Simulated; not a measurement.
# Ca2F12Ti2, LDA: a self-consistent calculation at fixed positions

Program: an electronic-structure code (development build), plane waves with its own PAW datasets. The cell matches entry 1533036 of the Crystallography Open Database, at 1.042 times its volume per atom.

## Input

Lengths are in Å, energies in eV and positions fractional. Keys for the starting density, mixing and convergence are left out.

```yaml
crystal:
  lattice:
    - [2.92570688, 1.68915339, 4.77765753]
    - [-5.85141375, 3.37830679, 9.55531506]
    - [0.0, -3.37831692, 4.77765753]
  atoms:
    - { symbol: Ca, position: [0.5, 0.25, 0.5] }
    - { symbol: Ca, position: [0.5, 0.75, 0.5] }
    - { symbol: F, position: [0.234, 0.362, 0.234] }
    - { symbol: F, position: [0.234, 0.862, 0.234] }
    - { symbol: F, position: [0.234, 0.117, 0.724] }
    - { symbol: F, position: [0.234, 0.617, 0.724] }
    - { symbol: F, position: [0.724, 0.117, 0.234] }
    - { symbol: F, position: [0.724, 0.617, 0.234] }
    - { symbol: F, position: [0.766, 0.138, 0.766] }
    - { symbol: F, position: [0.766, 0.638, 0.766] }
    - { symbol: F, position: [0.276, 0.383, 0.766] }
    - { symbol: F, position: [0.276, 0.883, 0.766] }
    - { symbol: F, position: [0.766, 0.383, 0.276] }
    - { symbol: F, position: [0.766, 0.883, 0.276] }
    - { symbol: Ti, position: [0.0, 0.0, 0.0] }
    - { symbol: Ti, position: [0.0, 0.5, 0.0] }
kpoints:
  mp_grid: { grid: [4, 2, 4], shift: [0.0, 0.0, 0.0] }
magnetization:
  spin_polarized: false
scf:
  occupations: { method: fermi_dirac }
hamiltonian:
  pseudopotentials: { kind: paw }
  xc: lda
basis:
  ecutwfc: 420
```

## Result

- Free energy: -17993.2281 eV per cell, -1124.5768 eV per atom (its zero depends on the PAW datasets)
- Energy extrapolated to zero smearing: -17993.2281 eV per cell
- Valence electrons: 128
- k-points at the start of the run: 14
- Spin: not polarised

Electrons near each atom are the smooth valence density's integral over a sphere (radii in Å: Ca 1.40, F 0.96, Ti 1.40). The spheres may overlap, only waves up to 11 Å⁻¹ are summed, and the values aren't ionic charges.

| Atom | Electrons |
|---|---|
| Ca 1 | 8.67 |
| Ca 2 | 8.67 |
| F 3 | 6.68 |
| F 4 | 6.68 |
| F 5 | 6.68 |
| F 6 | 6.68 |
| F 7 | 6.68 |
| F 8 | 6.68 |
| F 9 | 6.68 |
| F 10 | 6.68 |
| F 11 | 6.68 |
| F 12 | 6.68 |
| F 13 | 6.68 |
| F 14 | 6.68 |
| Ti 15 | 11.57 |
| Ti 16 | 11.57 |

Long-wave Fourier components of the smooth valence density, as the integral over the cell of the density times exp(-iG·r), in electrons:

| h k l | d, Å | Re | Im |
|---|---|---|---|
| 0 2 0 | 4.778 | 4.28 | 0.00 |
| 0 0 1 | 4.778 | 4.28 | 0.00 |
| 1 0 0 | 4.778 | 4.28 | 0.00 |
| 1 2 1 | 4.778 | 31.1 | 0.00 |
| 1 0 1 | 4.138 | 54.5 | 0.00 |
| 1 2 0 | 4.138 | 54.5 | 0.00 |
| 0 2 1 | 4.138 | 54.5 | 0.00 |
| 0 2 -1 | 2.926 | 3.24 | 0.00 |
| 1 -2 0 | 2.926 | 3.24 | 0.00 |
| 2 2 1 | 2.926 | 4.95 | 0.00 |
| 1 2 2 | 2.926 | 4.95 | 0.00 |
| 1 0 -1 | 2.926 | 3.24 | 0.00 |
| 1 4 1 | 2.926 | 4.95 | 0.00 |
| 1 -2 1 | 2.495 | -4.58 | 0.00 |

This state isn't known to be the ground state.
